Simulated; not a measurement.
# Ni2P2O8, a composed functional: a self-consistent calculation at fixed positions

Program: an electronic-structure code (development build), plane waves with its own PAW datasets. The cell is a known structure type with other elements put in, at an estimated volume. It was generated, and needn't be a real material.

## Input

Lengths are in Å, energies in eV and positions fractional. Keys for the starting density, mixing and convergence are left out.

```yaml
crystal:
  lattice:
    - [3.37503768, 3.37503768, 0.0]
    - [3.37503768, -3.37503768, 0.0]
    - [0.0, 0.0, -6.65222032]
  atoms:
    - { symbol: Ni, position: [0.183, 0.817, 0.75] }
    - { symbol: Ni, position: [0.817, 0.183, 0.25] }
    - { symbol: P, position: [0.327, 0.327, 0.0] }
    - { symbol: P, position: [0.673, 0.673, 0.5] }
    - { symbol: O, position: [0.635, 0.277, 0.035] }
    - { symbol: O, position: [0.365, 0.723, 0.535] }
    - { symbol: O, position: [0.277, 0.635, 0.965] }
    - { symbol: O, position: [0.723, 0.365, 0.465] }
    - { symbol: O, position: [0.233, 0.163, 0.818] }
    - { symbol: O, position: [0.767, 0.837, 0.318] }
    - { symbol: O, position: [0.163, 0.233, 0.182] }
    - { symbol: O, position: [0.837, 0.767, 0.682] }
kpoints:
  mp_grid: { grid: [4, 4, 3], shift: [0.5, 0.5, 0.0] }
magnetization:
  spin_polarized: false
scf:
  occupations: { method: fermi_dirac, width: 0.1093 }
  lower_state_search: "off"
hamiltonian:
  pseudopotentials: { kind: paw }
  xc:
    exchange: { pbe: { weight: 1.0, kappa: 0.688, mu: 0.2717 } }
    correlation: lyp
basis:
  ecutwfc: 420
```

## Result

- Free energy: -17809.6344 eV per cell, -1484.1362 eV per atom (its zero depends on the PAW datasets)
- Energy extrapolated to zero smearing: -17809.3887 eV per cell
- Valence electrons: 94
- k-points at the start of the run: 12
- Spin: not polarised

Electrons near each atom are the smooth valence density's integral over a sphere (radii in Å: Ni 1.38, P 1.39, O 0.95). The spheres may overlap, only waves up to 11 Å⁻¹ are summed, and the values aren't ionic charges.

| Atom | Electrons |
|---|---|
| Ni 1 | 19.53 |
| Ni 2 | 19.53 |
| P 3 | 10.35 |
| P 4 | 10.35 |
| O 5 | 5.97 |
| O 6 | 5.97 |
| O 7 | 5.97 |
| O 8 | 5.97 |
| O 9 | 5.98 |
| O 10 | 5.98 |
| O 11 | 5.98 |
| O 12 | 5.98 |

Long-wave Fourier components of the smooth valence density, as its integral over the cell times exp(-iG·r), in electrons:

| h k l | d, Å | Re | Im |
|---|---|---|---|
| 0 1 0 | 4.773 | 7.82 | 0.00 |
| 1 0 0 | 4.773 | 7.82 | 0.00 |
| 0 1 1 | 3.878 | -32.0 | -14.2 |
| 0 1 -1 | 3.878 | 32.0 | -14.2 |
| 1 0 1 | 3.878 | 32.0 | -14.2 |
| 1 0 -1 | 3.878 | -32.0 | -14.2 |
| 1 1 0 | 3.375 | 26.9 | 0.00 |
| 1 -1 0 | 3.375 | -9.66 | 0.00 |
| 0 0 2 | 3.326 | -19.6 | 0.00 |
| 1 1 1 | 3.010 | 0.00 | 7.17 |
| 1 1 -1 | 3.010 | 0.00 | 7.17 |
| 1 -1 1 | 3.010 | 23.8 | 0.00 |
| 1 -1 -1 | 3.010 | -23.8 | 0.00 |
| 0 1 2 | 2.729 | -21.4 | 0.84 |

This state isn't known to be the ground state.
